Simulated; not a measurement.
# S2O8Cr2, a composed functional: a self-consistent calculation at fixed positions

Program: an electronic-structure code (development build), plane waves with its own PAW datasets. The cell is a known structure type with other elements put in, at an estimated volume. It was generated, and needn't be a real material.

## Input

Lengths are in Å, energies in eV and positions fractional. Keys for the starting density, mixing and convergence are left out.

```yaml
crystal:
  lattice:
    - [8.77049707, 0.0, 0.0]
    - [0.0, 6.77766272, 0.0]
    - [-0.53561727, 0.0, 4.77511567]
  atoms:
    - { symbol: S, position: [0.32, 0.25, 0.98] }
    - { symbol: S, position: [0.68, 0.75, 0.02] }
    - { symbol: O, position: [0.38, 0.25, 0.71] }
    - { symbol: O, position: [0.62, 0.75, 0.29] }
    - { symbol: Cr, position: [0.0, 0.0, 0.0] }
    - { symbol: Cr, position: [0.0, 0.5, 0.0] }
    - { symbol: O, position: [0.15, 0.25, 0.92] }
    - { symbol: O, position: [0.85, 0.75, 0.08] }
    - { symbol: O, position: [0.38, 0.07, 0.12] }
    - { symbol: O, position: [0.62, 0.57, 0.88] }
    - { symbol: O, position: [0.62, 0.93, 0.88] }
    - { symbol: O, position: [0.38, 0.43, 0.12] }
kpoints:
  mp_grid: { grid: [2, 3, 4], shift: [0.5, 0.5, 0.5] }
magnetization:
  spin_polarized: false
scf:
  occupations: { method: fermi_dirac }
  lower_state_search: "off"
hamiltonian:
  pseudopotentials: { kind: paw }
  xc: { exchange: r2scan, correlation: pbe }
basis:
  ecutwfc: 500
```

## Result

- Free energy: -13103.9359 eV per cell, -1091.9947 eV per atom (its zero depends on the PAW datasets)
- Energy extrapolated to zero smearing: -13103.6937 eV per cell
- Valence electrons: 88
- k-points at the start of the run: 8
- Spin: not polarised

Electrons near each atom are the smooth valence density's integral over a sphere (radii in Å: S 1.32, O 0.95, Cr 1.40). The spheres may overlap, only waves up to 11 Å⁻¹ are summed, and the values aren't ionic charges.

| Atom | Electrons |
|---|---|
| S 1 | 10.40 |
| S 2 | 10.40 |
| O 3 | 5.90 |
| O 4 | 5.90 |
| Cr 5 | 12.63 |
| Cr 6 | 12.63 |
| O 7 | 5.98 |
| O 8 | 5.98 |
| O 9 | 5.88 |
| O 10 | 5.88 |
| O 11 | 5.88 |
| O 12 | 5.88 |

Long-wave Fourier components of the smooth valence density, as its integral over the cell times exp(-iG·r), in electrons:

| h k l | d, Å | Re | Im |
|---|---|---|---|
| 1 0 0 | 8.716 | 2.29 | 0.00 |
| 1 1 0 | 5.350 | -30.6 | 0.00 |
| 1 -1 0 | 5.350 | 30.6 | 0.00 |
| 0 0 1 | 4.775 | 53.0 | 0.00 |
| 1 0 -1 | 4.399 | 13.6 | 0.00 |
| 2 0 0 | 4.358 | 16.4 | 0.00 |
| 1 0 1 | 4.004 | 17.1 | 0.00 |
| 0 1 1 | 3.904 | 9.57 | 0.00 |
| 0 1 -1 | 3.904 | -9.57 | 0.00 |
| 1 1 -1 | 3.690 | -14.5 | 0.00 |
| 1 -1 -1 | 3.690 | 14.5 | 0.00 |
| 2 1 0 | 3.666 | 13.3 | 0.00 |
| 2 -1 0 | 3.666 | -13.3 | 0.00 |
| 1 1 1 | 3.447 | -14.5 | 0.00 |

This state isn't known to be the ground state.
